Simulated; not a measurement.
# BaLa2NiH5, PBE: a self-consistent calculation at fixed positions

Program: an electronic-structure code (development build), plane waves with its own PAW datasets. The cell is a known structure type with other elements put in, then strained and with its atoms displaced. It was generated, and needn't be a real material.

## Input

Lengths are in Å, energies in eV and positions fractional. Keys for the starting density, mixing and convergence are left out.

```yaml
crystal:
  lattice:
    - [0.108965, 5.686547, 0.01949]
    - [3.676057, 0.070594, 0.111303]
    - [1.723488, 2.859396, -5.462086]
  atoms:
    - { symbol: Ba, position: [0.992901, 0.026217, 0.990363] }
    - { symbol: La, position: [0.707721, 0.227674, 0.587969] }
    - { symbol: La, position: [0.292353, 0.78778, 0.397615] }
    - { symbol: Ni, position: [0.520304, 0.528342, 0.968116] }
    - { symbol: H, position: [0.121559, 0.375946, 0.289027] }
    - { symbol: H, position: [0.608003, 0.33498, 0.281506] }
    - { symbol: H, position: [0.875606, 0.635065, 0.729884] }
    - { symbol: H, position: [0.404107, 0.635933, 0.706845] }
    - { symbol: H, position: [0.515051, 0.020027, 0.984466] }
kpoints:
  mp_grid: { grid: [4, 5, 3], shift: [0.5, 0.0, 0.0] }
magnetization:
  spin_polarized: false
scf:
  occupations: { method: fermi_dirac }
  lower_state_search: "off"
hamiltonian:
  pseudopotentials: { kind: paw }
  xc: pbe
basis:
  ecutwfc: 420
```

## Result

- Free energy: -24370.3651 eV per cell, -2707.8183 eV per atom (its zero depends on the PAW datasets)
- Energy extrapolated to zero smearing: -24370.2999 eV per cell
- Valence electrons: 55
- k-points at the start of the run: 30
- Spin: not polarised

Electrons near each atom are the smooth valence density's integral over a sphere (radii in Å: Ba 1.40, La 1.40, Ni 1.38, H 0.66). The spheres may overlap, only waves up to 11 Å⁻¹ are summed, and the values aren't ionic charges.

| Atom | Electrons |
|---|---|
| Ba 1 | 7.46 |
| La 2 | 8.49 |
| La 3 | 8.43 |
| Ni 4 | 17.77 |
| H 5 | 0.68 |
| H 6 | 0.67 |
| H 7 | 0.68 |
| H 8 | 0.67 |
| H 9 | 0.71 |

Long-wave Fourier components of the smooth valence density, as its integral over the cell times exp(-iG·r), in electrons:

| h k l | d, Å | Re | Im |
|---|---|---|---|
| 0 0 1 | 5.520 | 10.1 | 3.19 |
| 1 0 0 | 5.064 | -14.5 | 2.52 |
| 1 0 1 | 5.043 | -15.5 | -0.64 |
| 0 1 0 | 3.547 | -9.32 | 1.56 |
| 0 1 1 | 3.420 | -7.42 | -0.81 |
| 1 1 1 | 3.137 | 8.68 | -1.56 |
| 1 0 -1 | 3.096 | -3.59 | 4.37 |
| 1 0 2 | 3.082 | -3.77 | -2.52 |
| 1 -1 0 | 3.030 | 8.30 | 1.04 |
| 2 0 1 | 2.842 | 21.4 | 0.12 |
| 1 1 0 | 2.794 | 21.1 | -4.38 |
| 0 0 2 | 2.760 | 15.5 | 5.91 |
| 1 -1 1 | 2.711 | 20.3 | 4.49 |
| 0 1 -1 | 2.681 | -11.0 | 4.58 |

This state isn't known to be the ground state.
